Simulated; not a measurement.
# Tl3Se3As, PBE: a self-consistent calculation at fixed positions

Program: an electronic-structure code (development build), plane waves with its own PAW datasets. The cell is strained, with displaced atoms. It was generated, and needn't be a real material.

## Input

Lengths are in Å, energies in eV and positions fractional. Keys for the starting density, mixing and convergence are left out.

```yaml
crystal:
  lattice:
    - [4.859053, 2.816765, 2.354045]
    - [-4.871766, 2.836097, 2.357283]
    - [0.010386, -5.594258, 2.285041]
  atoms:
    - { symbol: Tl, position: [0.200942, 0.208519, 0.569975] }
    - { symbol: Tl, position: [0.595379, 0.225318, 0.199697] }
    - { symbol: Tl, position: [0.196004, 0.571667, 0.165415] }
    - { symbol: Se, position: [0.650282, 0.652106, 0.038644] }
    - { symbol: Se, position: [0.051862, 0.647543, 0.65883] }
    - { symbol: Se, position: [0.665792, 0.051981, 0.660528] }
    - { symbol: As, position: [0.766297, 0.775779, 0.771998] }
kpoints:
  mp_grid: { grid: [4, 4, 4], shift: [0.0, 0.5, 0.0] }
magnetization:
  spin_polarized: false
scf:
  occupations: { method: fermi_dirac }
  lower_state_search: "off"
hamiltonian:
  pseudopotentials: { kind: paw }
  xc: pbe
basis:
  ecutwfc: 420
```

## Result

- Free energy: -55595.5069 eV per cell, -7942.2153 eV per atom (its zero depends on the PAW datasets)
- Energy extrapolated to zero smearing: -55595.4678 eV per cell
- Valence electrons: 102
- k-points at the start of the run: 32
- Spin: not polarised

Electrons near each atom are the smooth valence density's integral over a sphere (radii in Å: Tl 1.40, Se 1.40, As 1.40). The spheres may overlap, only waves up to 11 Å⁻¹ are summed, and the values aren't ionic charges.

| Atom | Electrons |
|---|---|
| Tl 1 | 11.19 |
| Tl 2 | 11.20 |
| Tl 3 | 11.18 |
| Se 4 | 15.16 |
| Se 5 | 15.04 |
| Se 6 | 15.14 |
| As 7 | 14.59 |

Long-wave Fourier components of the smooth valence density, as the integral over the cell of the density times exp(-iG·r), in electrons:

| h k l | d, Å | Re | Im |
|---|---|---|---|
| 0 1 0 | 5.410 | -6.19 | 15.2 |
| 1 0 0 | 5.399 | -2.65 | 18.0 |
| 0 0 1 | 5.337 | -0.59 | 18.6 |
| 0 1 -1 | 4.871 | 0.40 | 1.45 |
| 1 -1 0 | 4.865 | 0.66 | 2.35 |
| 1 0 -1 | 4.854 | 0.20 | -0.36 |
| 1 1 -1 | 3.634 | 15.2 | 9.18 |
| 1 -1 1 | 3.599 | 8.95 | 6.17 |
| 1 -1 -1 | 3.592 | 13.8 | -5.32 |
| 1 1 0 | 3.249 | -21.9 | 24.1 |
| 1 0 1 | 3.221 | -24.1 | 22.7 |
| 0 1 1 | 3.221 | -26.6 | 25.3 |
| 0 2 -1 | 2.917 | -5.84 | 3.00 |
| 2 0 -1 | 2.906 | -4.34 | 4.40 |

This state isn't known to be the ground state.
